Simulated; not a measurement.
# Y2Ir4, PBE: a self-consistent calculation at fixed positions

Program: an electronic-structure code (development build), plane waves with its own PAW datasets. The cell is strained, with displaced atoms. It was generated, and needn't be a real material.

## Input

Lengths are in Å, energies in eV and positions fractional. Keys for the starting density, mixing and convergence are left out.

```yaml
crystal:
  lattice:
    - [0.109182, 3.774889, 3.740975]
    - [3.815165, 0.112587, 3.73757]
    - [4.0429, 3.99922, -0.115149]
  atoms:
    - { symbol: "Y", position: [0.998913, 0.990918, 0.99939] }
    - { symbol: "Y", position: [0.251416, 0.249583, 0.243084] }
    - { symbol: Ir, position: [0.634714, 0.611291, 0.638531] }
    - { symbol: Ir, position: [0.13223, 0.610607, 0.630874] }
    - { symbol: Ir, position: [0.6266, 0.613423, 0.12995] }
    - { symbol: Ir, position: [0.624308, 0.125299, 0.621417] }
kpoints:
  mp_grid: { grid: [4, 4, 4], shift: [0.0, 0.5, 0.5] }
magnetization:
  spin_polarized: false
scf:
  occupations: { method: fermi_dirac, width: 0.0256 }
  lower_state_search: "off"
hamiltonian:
  pseudopotentials: { kind: paw }
  xc: pbe
basis:
  ecutwfc: 420
```

## Result

- Free energy: -55442.9419 eV per cell, -9240.4903 eV per atom (its zero depends on the PAW datasets)
- Energy extrapolated to zero smearing: -55442.9369 eV per cell
- Valence electrons: 90
- k-points at the start of the run: 32
- Spin: not polarised

Electrons near each atom are the smooth valence density's integral over a sphere (radii in Å: Y 1.40, Ir 1.40). The spheres may overlap, only waves up to 11 Å⁻¹ are summed, and the values aren't ionic charges.

| Atom | Electrons |
|---|---|
| Y 1 | 8.92 |
| Y 2 | 8.92 |
| Ir 3 | 16.04 |
| Ir 4 | 16.08 |
| Ir 5 | 15.99 |
| Ir 6 | 16.08 |

Long-wave Fourier components of the smooth valence density, as its integral over the cell times exp(-iG·r), in electrons:

| h k l | d, Å | Re | Im |
|---|---|---|---|
| 0 0 1 | 4.642 | -10.3 | 12.0 |
| 1 1 1 | 4.460 | -10.3 | -11.8 |
| 1 0 0 | 4.297 | -10.9 | 11.2 |
| 0 1 0 | 4.293 | -13.2 | 9.02 |
| 0 1 1 | 3.862 | -0.10 | 0.12 |
| 1 0 1 | 3.819 | 0.06 | -0.06 |
| 1 1 0 | 3.794 | 0.48 | 0.43 |
| 1 1 2 | 2.841 | 9.69 | 2.30 |
| 1 0 -1 | 2.747 | 9.22 | -0.29 |
| 0 1 -1 | 2.729 | 8.99 | 2.01 |
| 1 2 1 | 2.668 | 8.75 | 2.08 |
| 2 1 1 | 2.656 | 8.88 | 2.30 |
| 1 -1 0 | 2.605 | 8.53 | -1.11 |
| 0 1 2 | 2.407 | 15.0 | 14.5 |

This state isn't known to be the ground state.
